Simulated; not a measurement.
# Tm4P4, r2SCAN: a self-consistent calculation at fixed positions

Program: an electronic-structure code (development build), plane waves with its own PAW datasets. The cell is disordered. It was generated, and needn't be a real material.

## Input

Lengths are in Å, energies in eV and positions fractional. Keys for the starting density, mixing and convergence are left out.

```yaml
crystal:
  lattice:
    - [5.736442, 0.129627, 0.387199]
    - [-1.768047, 5.400913, 0.323472]
    - [-0.091457, -1.65773, 5.913813]
  atoms:
    - { symbol: Tm, position: [0.969224, 0.960299, 0.994526] }
    - { symbol: Tm, position: [0.384176, 0.659813, 0.016041] }
    - { symbol: Tm, position: [0.56489, 0.250957, 0.276465] }
    - { symbol: Tm, position: [0.619033, 0.822199, 0.54556] }
    - { symbol: P, position: [0.072449, 0.408974, 0.310537] }
    - { symbol: P, position: [0.138202, 0.868215, 0.386821] }
    - { symbol: P, position: [0.432797, 0.16981, 0.831872] }
    - { symbol: P, position: [0.228843, 0.327402, 0.612824] }
kpoints:
  mp_grid: { grid: [3, 4, 3], shift: [0.0, 0.0, 0.5] }
magnetization:
  spin_polarized: false
scf:
  occupations: { method: gaussian, width: 0.0164 }
  lower_state_search: standard
hamiltonian:
  pseudopotentials: { kind: paw }
  xc: r2scan
basis:
  ecutwfc: 500
```

## Result

- Free energy: -54728.2315 eV per cell, -6841.0289 eV per atom (its zero depends on the PAW datasets)
- Energy extrapolated to zero smearing: -54728.2263 eV per cell
- Valence electrons: 112
- k-points at the start of the run: 19
- Spin: not polarised

Electrons near each atom are the smooth valence density's integral over a sphere (radii in Å: Tm 1.40, P 1.39). The spheres may overlap, only waves up to 11 Å⁻¹ are summed, and the values aren't ionic charges.

| Atom | Electrons |
|---|---|
| Tm 1 | 20.90 |
| Tm 2 | 20.96 |
| Tm 3 | 20.96 |
| Tm 4 | 20.89 |
| P 5 | 4.62 |
| P 6 | 4.48 |
| P 7 | 4.63 |
| P 8 | 4.71 |

Long-wave Fourier components of the smooth valence density, as the integral over the cell of the density times exp(-iG·r), in electrons:

| h k l | d, Å | Re | Im |
|---|---|---|---|
| 0 0 1 | 6.022 | 12.4 | -16.1 |
| 1 0 0 | 5.513 | -25.6 | 2.26 |
| 0 1 0 | 5.355 | 16.7 | 13.8 |
| 1 -1 0 | 4.532 | 14.1 | 16.6 |
| 0 1 -1 | 4.449 | 19.2 | 1.39 |
| 1 0 -1 | 4.093 | 13.2 | -26.8 |
| 1 0 1 | 4.040 | 18.4 | -8.96 |
| 1 -1 1 | 3.919 | -7.32 | 13.5 |
| 0 1 1 | 3.667 | -15.6 | 11.2 |
| 1 1 0 | 3.393 | 18.5 | 13.7 |
| 1 -1 -1 | 3.382 | 26.4 | -9.26 |
| 1 1 -1 | 3.135 | 29.4 | 19.5 |
| 0 0 2 | 3.011 | 27.7 | -2.87 |
| 0 1 -2 | 2.871 | -1.02 | 43.3 |

This state isn't known to be the ground state. Spin polarisation was switched off, and a magnetic state may lie much lower.
